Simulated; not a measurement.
# S2NaCr, PBE +U: a self-consistent calculation at fixed positions

Program: an electronic-structure code (development build), plane waves with its own PAW datasets. The cell is a crystal's, with a point defect. It was generated, and needn't be a real material.

## Input

Lengths are in Å, energies in eV and positions fractional. Keys for the starting density, mixing and convergence are left out.

```yaml
crystal:
  lattice:
    - [-0.00518, -1.736155, 2.89366]
    - [0.866614, -3.286278, -0.02788]
    - [6.945144, 0.104176, 0.051215]
  atoms:
    - { symbol: S, position: [0.988254, 0.992527, 0.007402], spin: 0.0 }
    - { symbol: Na, position: [0.502542, 0.999561, 0.500319], spin: 0.0 }
    - { symbol: S, position: [0.259691, 0.455032, 0.798766], spin: 0.0 }
    - { symbol: Cr, position: [0.763605, 0.517227, 0.220164], spin: 3.0 }
kpoints:
  mp_grid: { grid: [6, 6, 3], shift: [0.5, 0.5, 0.5] }
magnetization:
  spin_polarized: true
scf:
  occupations: { method: fermi_dirac }
  lower_state_search: "off"
hamiltonian:
  pseudopotentials: { kind: paw }
  xc: pbe
  hubbard:
    projectors: all-electron-ortho-atomic
    sites: [{ species: Cr, l: d, u_eff: 5.18 }]
basis:
  ecutwfc: 420
```

## Result

- Free energy: -6663.7855 eV per cell, -1665.9464 eV per atom (its zero depends on the PAW datasets)
- Energy extrapolated to zero smearing: -6663.7405 eV per cell
- Valence electrons: 35
- k-points at the start of the run: 54
- Spin: collinear
- Total spin moment of the cell: about 4.2 μB

Electrons near each atom are the smooth valence density's integral over a sphere (radii in Å: S 1.32, Na 1.40, Cr 1.40). The spheres may overlap, only waves up to 11 Å⁻¹ are summed, and the values aren't ionic charges. The spin moments are the program's own, from other spheres that don't overlap.

| Atom | Electrons | Spin moment, μB |
|---|---|---|
| S 1 | 5.51 | -0.24 |
| Na 2 | 8.52 | 0.06 |
| S 3 | 5.30 | -0.09 |
| Cr 4 | 13.29 | 3.66 |

Eigenvalues of the Hubbard occupation matrices (spin up; spin down):

- Cr 4 3d: 0.89 0.91 0.98 0.98 0.98; 0.02 0.03 0.03 0.07 0.08

Long-wave Fourier components of the smooth valence density, as the integral over the cell of the density times exp(-iG·r), in electrons:

| h k l | d, Å | Re | Im |
|---|---|---|---|
| 0 0 1 | 6.673 | 0.69 | -7.84 |
| 0 0 2 | 3.337 | -1.99 | -2.47 |
| 0 1 1 | 2.928 | -4.90 | 6.76 |
| 1 0 0 | 2.912 | -3.48 | 7.03 |
| 1 1 0 | 2.894 | -6.47 | -6.27 |
| 0 1 0 | 2.846 | -2.49 | 0.54 |
| 1 0 -1 | 2.820 | -2.22 | 2.17 |
| 1 1 1 | 2.803 | -2.57 | 0.23 |
| 0 1 2 | 2.541 | 17.8 | 1.52 |
| 1 0 1 | 2.539 | 18.1 | 0.13 |
| 1 1 -1 | 2.529 | 17.2 | -1.95 |
| 0 1 -1 | 2.390 | -7.60 | -6.17 |
| 1 0 -2 | 2.368 | -8.76 | -5.43 |
| 1 1 2 | 2.356 | -6.40 | 6.49 |

This state isn't known to be the ground state.
